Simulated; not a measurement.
# Hg8Sr4Pt8, a composed functional: a self-consistent calculation at fixed positions

Program: an electronic-structure code (development build), plane waves with its own PAW datasets. The cell is disordered. It was generated, and needn't be a real material.

## Input

Lengths are in Å, energies in eV and positions fractional. Keys for the starting density, mixing and convergence are left out.

```yaml
crystal:
  lattice:
    - [9.209713, -0.79871, -0.276101]
    - [-0.96076, 6.818629, -0.716229]
    - [-0.411924, 2.108291, 7.849659]
  atoms:
    - { symbol: Hg, position: [0.170948, 0.033117, 0.691749] }
    - { symbol: Hg, position: [0.769464, 0.700635, 0.126864] }
    - { symbol: Hg, position: [0.52659, 0.357911, 0.371546] }
    - { symbol: Hg, position: [0.464108, 0.059632, 0.797659] }
    - { symbol: Hg, position: [0.104775, 0.484305, 0.560529] }
    - { symbol: Hg, position: [0.954433, 0.683963, 0.762844] }
    - { symbol: Hg, position: [0.678874, 0.108701, 0.577299] }
    - { symbol: Hg, position: [0.819129, 0.484925, 0.453472] }
    - { symbol: Sr, position: [0.477406, 0.689729, 0.563746] }
    - { symbol: Sr, position: [0.913999, 0.948648, 0.414464] }
    - { symbol: Sr, position: [0.262176, 0.545083, 0.903718] }
    - { symbol: Sr, position: [0.940161, 0.368218, 0.103556] }
    - { symbol: Pt, position: [0.938905, 0.18467, 0.773442] }
    - { symbol: Pt, position: [0.371058, 0.035989, 0.237876] }
    - { symbol: Pt, position: [0.645552, 0.076414, 0.12143] }
    - { symbol: Pt, position: [0.482664, 0.703367, 0.180286] }
    - { symbol: Pt, position: [0.112209, 0.983294, 0.025735] }
    - { symbol: Pt, position: [0.572446, 0.416174, 0.926985] }
    - { symbol: Pt, position: [0.213483, 0.271633, 0.361314] }
    - { symbol: Pt, position: [0.192129, 0.670207, 0.25575] }
kpoints:
  mp_grid: { grid: [2, 3, 3], shift: [0.0, 0.0, 0.0] }
magnetization:
  spin_polarized: false
scf:
  occupations: { method: fermi_dirac }
  lower_state_search: "off"
hamiltonian:
  pseudopotentials: { kind: paw }
  xc:
    exchange: { pbe: { weight: 1.0, kappa: 1.226, mu: 0.1138 } }
    correlation: lda
basis:
  ecutwfc: 420
```

## Result

- Free energy: -223525.1928 eV per cell, -11176.2596 eV per atom (its zero depends on the PAW datasets)
- Energy extrapolated to zero smearing: -223525.0182 eV per cell
- Valence electrons: 344
- k-points at the start of the run: 10
- Spin: not polarised

Electrons near each atom are the smooth valence density's integral over a sphere (radii in Å: Hg 1.40, Sr 1.40, Pt 1.40). The spheres may overlap, only waves up to 11 Å⁻¹ are summed, and the values aren't ionic charges.

| Atom | Electrons |
|---|---|
| Hg 1 | 18.69 |
| Hg 2 | 18.62 |
| Hg 3 | 18.76 |
| Hg 4 | 18.63 |
| Hg 5 | 18.77 |
| Hg 6 | 18.62 |
| Hg 7 | 18.76 |
| Hg 8 | 18.76 |
| Sr 9 | 8.04 |
| Sr 10 | 8.08 |
| Sr 11 | 8.06 |
| Sr 12 | 8.12 |
| Pt 13 | 16.88 |
| Pt 14 | 16.86 |
| Pt 15 | 16.86 |
| Pt 16 | 16.94 |
| Pt 17 | 16.76 |
| Pt 18 | 16.81 |
| Pt 19 | 16.88 |
| Pt 20 | 16.92 |

Long-wave Fourier components of the smooth valence density, as its integral over the cell times exp(-iG·r), in electrons:

| h k l | d, Å | Re | Im |
|---|---|---|---|
| 1 0 0 | 9.000 | -2.08 | -3.60 |
| 0 0 1 | 8.011 | -9.22 | -15.9 |
| 0 1 0 | 6.683 | 3.93 | -17.9 |
| 1 0 -1 | 6.198 | -11.8 | -33.3 |
| 1 -1 0 | 5.994 | -17.7 | -31.1 |
| 1 0 1 | 5.791 | -19.2 | 40.9 |
| 0 1 1 | 5.540 | 43.1 | 46.7 |
| 1 -1 -1 | 5.261 | 9.63 | -0.48 |
| 1 1 0 | 4.901 | -10.5 | 0.63 |
| 0 1 -1 | 4.802 | 4.19 | 4.59 |
| 2 0 0 | 4.500 | 17.7 | -29.4 |
| 1 -1 1 | 4.441 | 21.5 | -19.3 |
| 1 1 1 | 4.314 | 11.8 | -6.04 |
| 2 -1 0 | 4.153 | 17.6 | -3.23 |

This state isn't known to be the ground state.
